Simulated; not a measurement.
# ZnCl2, a composed functional: a self-consistent calculation at fixed positions

Program: an electronic-structure code (development build), plane waves with its own PAW datasets. The cell is a crystal's, with a point defect. It was generated, and needn't be a real material.

## Input

Lengths are in Å, energies in eV and positions fractional. Keys for the starting density, mixing and convergence are left out.

```yaml
crystal:
  lattice:
    - [3.780584, 0.030133, 0.049793]
    - [-1.864196, 3.209857, -0.041246]
    - [-1.806322, 1.031369, 5.723025]
  atoms:
    - { symbol: Zn, position: [0.997634, 0.027011, 0.028533] }
    - { symbol: Cl, position: [0.234311, 0.758151, 0.751069] }
    - { symbol: Cl, position: [0.724245, 0.227831, 0.257607] }
kpoints:
  mp_grid: { grid: [6, 6, 3], shift: [0.0, 0.5, 0.0] }
magnetization:
  spin_polarized: false
scf:
  occupations: { method: gaussian, width: 0.1136 }
  lower_state_search: "off"
hamiltonian:
  pseudopotentials: { kind: paw }
  xc:
    exchange: { pbe: { weight: 1.0, kappa: 1.149, mu: 0.1323 } }
    correlation: lyp
basis:
  ecutwfc: 420
```

## Result

- Free energy: -5408.4758 eV per cell, -1802.8253 eV per atom (its zero depends on the PAW datasets)
- Energy extrapolated to zero smearing: -5408.4758 eV per cell
- Valence electrons: 26
- k-points at the start of the run: 54
- Spin: not polarised

Electrons near each atom are the smooth valence density's integral over a sphere (radii in Å: Zn 1.40, Cl 1.28). The spheres may overlap, only waves up to 11 Å⁻¹ are summed, and the values aren't ionic charges.

| Atom | Electrons |
|---|---|
| Zn 1 | 10.91 |
| Cl 2 | 6.12 |
| Cl 3 | 6.18 |

Long-wave Fourier components of the smooth valence density, as its integral over the cell times exp(-iG·r), in electrons:

| h k l | d, Å | Re | Im |
|---|---|---|---|
| 0 0 1 | 5.752 | 10.1 | -1.80 |
| 1 0 0 | 3.237 | 8.40 | 0.09 |
| 0 1 0 | 3.176 | 9.16 | -1.41 |
| 1 -1 -1 | 3.166 | 7.65 | 3.01 |
| 1 -1 0 | 3.059 | 1.13 | 0.95 |
| 1 0 -1 | 3.051 | 1.19 | 0.50 |
| 0 1 1 | 3.010 | 0.87 | -3.01 |
| 0 0 2 | 2.876 | 1.15 | -2.54 |
| 1 0 1 | 2.635 | 13.3 | -0.71 |
| 0 1 -1 | 2.596 | 13.1 | 0.46 |
| 1 -1 -2 | 2.556 | 11.8 | 4.71 |
| 1 -1 1 | 2.395 | 7.64 | 0.06 |
| 1 0 -2 | 2.358 | 6.97 | 2.69 |
| 0 1 2 | 2.344 | 5.90 | -3.66 |

This state isn't known to be the ground state.
